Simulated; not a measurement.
# CaTiO3, HSE06: a self-consistent calculation at fixed positions

Program: an electronic-structure code (development build), plane waves with its own PAW datasets. The cell matches entry 1011210 of the Crystallography Open Database, at 0.967 times its volume per atom.

## Input

Lengths are in Å, energies in eV and positions fractional. Keys for the starting density, mixing and convergence are left out.

```yaml
crystal:
  lattice:
    - [2.6212838, 2.6529251, 0.0]
    - [2.6212838, -2.6529251, 0.0]
    - [0.0, 0.0, -3.73466198]
  atoms:
    - { symbol: Ca, position: [0.5, 0.5, 0.0] }
    - { symbol: Ti, position: [0.0, 0.0, 0.5], spin: 1.0 }
    - { symbol: O, position: [0.0, 0.0, 0.0] }
    - { symbol: O, position: [0.5, 0.0, 0.5] }
    - { symbol: O, position: [0.0, 0.5, 0.5] }
kpoints:
  mp_grid: { grid: [3, 3, 3], shift: [0, 0, 0] }
magnetization:
  spin_polarized: true
scf:
  occupations: { method: fermi_dirac, width: 0.0249 }
hamiltonian:
  pseudopotentials: { kind: paw }
  xc: hse06
basis:
  ecutwfc: 420
```

## Result

The hybrid ran on the mesh above. Its free energy and density were then corrected to a 5×5×5 mesh, by adding the change that a PBE run showed between the two meshes.

- Free energy: -6026.4933 eV per cell, -1205.2987 eV per atom (its zero depends on the PAW datasets)
- Valence electrons: 40
- k-points at the start of the run: 8
- Spin: collinear, with every site's spin moment under 0.01 μB

Electrons near each atom are the smooth valence density's integral over a sphere (radii in Å: Ca 1.40, Ti 1.40, O 0.95). The spheres may overlap, only waves up to 11 Å⁻¹ are summed, and the values aren't ionic charges.

| Atom | Electrons |
|---|---|
| Ca 1 | 8.41 |
| Ti 2 | 12.97 |
| O 3 | 5.87 |
| O 4 | 5.88 |
| O 5 | 5.88 |

Long-wave Fourier components of the smooth valence density, as its integral over the cell times exp(-iG·r), in electrons:

| h k l | d, Å | Re | Im |
|---|---|---|---|
| 0 0 1 | 3.735 | -6.80 | 0.00 |
| 0 1 0 | 3.729 | 6.80 | 0.00 |
| 1 0 0 | 3.729 | 6.80 | 0.00 |
| 1 -1 0 | 2.653 | 7.25 | 0.00 |
| 0 1 1 | 2.639 | -7.22 | 0.00 |
| 0 1 -1 | 2.639 | -7.22 | 0.00 |
| 1 0 1 | 2.639 | -7.22 | 0.00 |
| 1 0 -1 | 2.639 | -7.22 | 0.00 |
| 1 1 0 | 2.621 | 7.17 | 0.00 |
| 1 -1 1 | 2.163 | 9.00 | 0.00 |
| 1 -1 -1 | 2.163 | 9.00 | 0.00 |
| 1 1 1 | 2.146 | 8.90 | 0.00 |
| 1 1 -1 | 2.146 | 8.90 | 0.00 |
| 0 0 2 | 1.867 | 15.9 | 0.00 |

This state isn't known to be the ground state. A hybrid can settle in a wrong state on a partly filled d or f shell, so these values are doubtful.
